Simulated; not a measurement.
# Ru4Zr2, a composed functional +U: a self-consistent calculation at fixed positions

Program: an electronic-structure code (development build), plane waves with its own PAW datasets. The cell is a known structure type with other elements put in, then strained and with its atoms displaced. It was generated, and needn't be a real material.

## Input

Lengths are in Å, energies in eV and positions fractional. Keys for the starting density, mixing and convergence are left out.

```yaml
crystal:
  lattice:
    - [-0.029458, 3.573495, 3.479041]
    - [3.602134, -0.130497, 3.58008]
    - [3.519397, 3.591798, -0.047761]
  atoms:
    - { symbol: Ru, position: [0.630886, 0.642375, 0.614299] }
    - { symbol: Ru, position: [0.089641, 0.636219, 0.63099] }
    - { symbol: Ru, position: [0.604517, 0.62251, 0.13238] }
    - { symbol: Ru, position: [0.625201, 0.113171, 0.631214] }
    - { symbol: Zr, position: [0.997504, 0.010681, 0.000562] }
    - { symbol: Zr, position: [0.265164, 0.257751, 0.235815] }
kpoints:
  mp_grid: { grid: [5, 4, 4], shift: [0.5, 0.0, 0.5] }
magnetization:
  spin_polarized: false
scf:
  occupations: { method: fermi_dirac, width: 0.0255 }
  lower_state_search: "off"
hamiltonian:
  pseudopotentials: { kind: paw }
  xc: { exchange: { rpw86: 0.11, rpbe: 0.89 }, correlation: pbe }
  hubbard:
    projectors: all-electron-ortho-atomic
    sites: [{ species: Ru, l: d, u_eff: 3.68 }]
basis:
  ecutwfc: 420
```

## Result

- Free energy: -31934.7121 eV per cell, -5322.4520 eV per atom (its zero depends on the PAW datasets)
- Energy extrapolated to zero smearing: -31934.7054 eV per cell
- Valence electrons: 88
- k-points at the start of the run: 40
- Spin: not polarised

Electrons near each atom are the smooth valence density's integral over a sphere (radii in Å: Ru 1.40, Zr 1.40). The spheres may overlap, only waves up to 11 Å⁻¹ are summed, and the values aren't ionic charges.

| Atom | Electrons |
|---|---|
| Ru 1 | 15.76 |
| Ru 2 | 15.75 |
| Ru 3 | 15.68 |
| Ru 4 | 15.68 |
| Zr 5 | 10.12 |
| Zr 6 | 10.11 |

Eigenvalues of the Hubbard occupation matrices (for one spin):

- Ru 1 4d: 0.66 0.70 0.76 0.77 0.80
- Ru 2 4d: 0.66 0.70 0.76 0.78 0.80
- Ru 3 4d: 0.68 0.70 0.76 0.77 0.80
- Ru 4 4d: 0.70 0.70 0.76 0.78 0.79

Long-wave Fourier components of the smooth valence density, as its integral over the cell times exp(-iG·r), in electrons:

| h k l | d, Å | Re | Im |
|---|---|---|---|
| 0 1 0 | 4.267 | -7.57 | 10.8 |
| 0 0 1 | 4.139 | -8.78 | 8.88 |
| 1 0 0 | 4.111 | -9.00 | 10.6 |
| 1 1 1 | 4.068 | -5.90 | -12.3 |
| 1 0 1 | 3.644 | -3.13 | -0.10 |
| 0 1 1 | 3.574 | -1.74 | -0.66 |
| 1 1 0 | 3.551 | -2.45 | 0.76 |
| 0 1 -1 | 2.597 | 9.55 | -4.23 |
| 1 -1 0 | 2.592 | 9.92 | -0.08 |
| 1 2 1 | 2.537 | 9.40 | 0.87 |
| 1 1 2 | 2.514 | 9.18 | 0.14 |
| 1 0 -1 | 2.502 | 9.40 | -4.79 |
| 2 1 1 | 2.493 | 9.31 | -0.55 |
| 1 -1 1 | 2.236 | 14.0 | -12.9 |

This state isn't known to be the ground state.
